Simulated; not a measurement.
# Nb4Ni4Ge4, r2SCAN: a self-consistent calculation at fixed positions

Program: an electronic-structure code (development build), plane waves with its own PAW datasets. The cell is strained, with displaced atoms. It was generated, and needn't be a real material.

## Input

Lengths are in Å, energies in eV and positions fractional. Keys for the starting density, mixing and convergence are left out.

```yaml
crystal:
  lattice:
    - [6.438678, 0.058784, 0.08711]
    - [0.035102, 3.756382, 0.099468]
    - [0.099617, 0.190493, 6.987664]
  atoms:
    - { symbol: Nb, position: [0.025387, 0.236143, 0.655001] }
    - { symbol: Nb, position: [0.486297, 0.712315, 0.18408] }
    - { symbol: Nb, position: [0.534189, 0.248547, 0.827987] }
    - { symbol: Nb, position: [0.952496, 0.722243, 0.327429] }
    - { symbol: Ni, position: [0.128354, 0.257948, 0.059375] }
    - { symbol: Ni, position: [0.320794, 0.701601, 0.53392] }
    - { symbol: Ni, position: [0.61233, 0.235342, 0.424499] }
    - { symbol: Ni, position: [0.850032, 0.847469, 0.928395] }
    - { symbol: Ge, position: [0.279113, 0.26116, 0.359264] }
    - { symbol: Ge, position: [0.190086, 0.77191, 0.877968] }
    - { symbol: Ge, position: [0.784376, 0.186043, 0.111691] }
    - { symbol: Ge, position: [0.706531, 0.728045, 0.635943] }
kpoints:
  mp_grid: { grid: [3, 5, 3], shift: [0.0, 0.0, 0.0] }
magnetization:
  spin_polarized: false
scf:
  occupations: { method: fermi_dirac }
  lower_state_search: "off"
hamiltonian:
  pseudopotentials: { kind: paw }
  xc: r2scan
basis:
  ecutwfc: 500
```

## Result

- Free energy: -58849.5408 eV per cell, -4904.1284 eV per atom (its zero depends on the PAW datasets)
- Energy extrapolated to zero smearing: -58849.4283 eV per cell
- Valence electrons: 180
- k-points at the start of the run: 23
- Spin: not polarised

Electrons near each atom are the smooth valence density's integral over a sphere (radii in Å: Nb 1.40, Ni 1.38, Ge 1.40). The spheres may overlap, only waves up to 11 Å⁻¹ are summed, and the values aren't ionic charges.

| Atom | Electrons |
|---|---|
| Nb 1 | 11.40 |
| Nb 2 | 11.41 |
| Nb 3 | 11.40 |
| Nb 4 | 11.35 |
| Ni 5 | 18.18 |
| Ni 6 | 18.19 |
| Ni 7 | 18.15 |
| Ni 8 | 18.72 |
| Ge 9 | 13.98 |
| Ge 10 | 13.60 |
| Ge 11 | 14.34 |
| Ge 12 | 13.61 |

Long-wave Fourier components of the smooth valence density, as the integral over the cell of the density times exp(-iG·r), in electrons:

| h k l | d, Å | Re | Im |
|---|---|---|---|
| 0 0 1 | 6.978 | 0.12 | -3.63 |
| 1 0 0 | 6.436 | 2.83 | 0.45 |
| 1 0 1 | 4.796 | 23.2 | 11.8 |
| 1 0 -1 | 4.669 | 29.8 | 1.74 |
| 0 1 0 | 3.752 | 5.62 | -3.00 |
| 0 0 2 | 3.489 | 23.2 | 7.34 |
| 0 1 1 | 3.381 | -7.31 | 0.28 |
| 1 1 0 | 3.266 | 7.61 | 16.0 |
| 0 1 -1 | 3.233 | 37.1 | -6.90 |
| 2 0 0 | 3.218 | -19.5 | -7.99 |
| 1 -1 0 | 3.217 | 8.63 | 10.9 |
| 1 0 2 | 3.103 | 9.19 | -11.2 |
| 1 0 -2 | 3.033 | -1.12 | -0.60 |
| 1 1 1 | 3.029 | -4.41 | 4.53 |

This state isn't known to be the ground state. Spin polarisation was switched off, and a magnetic state may lie much lower.
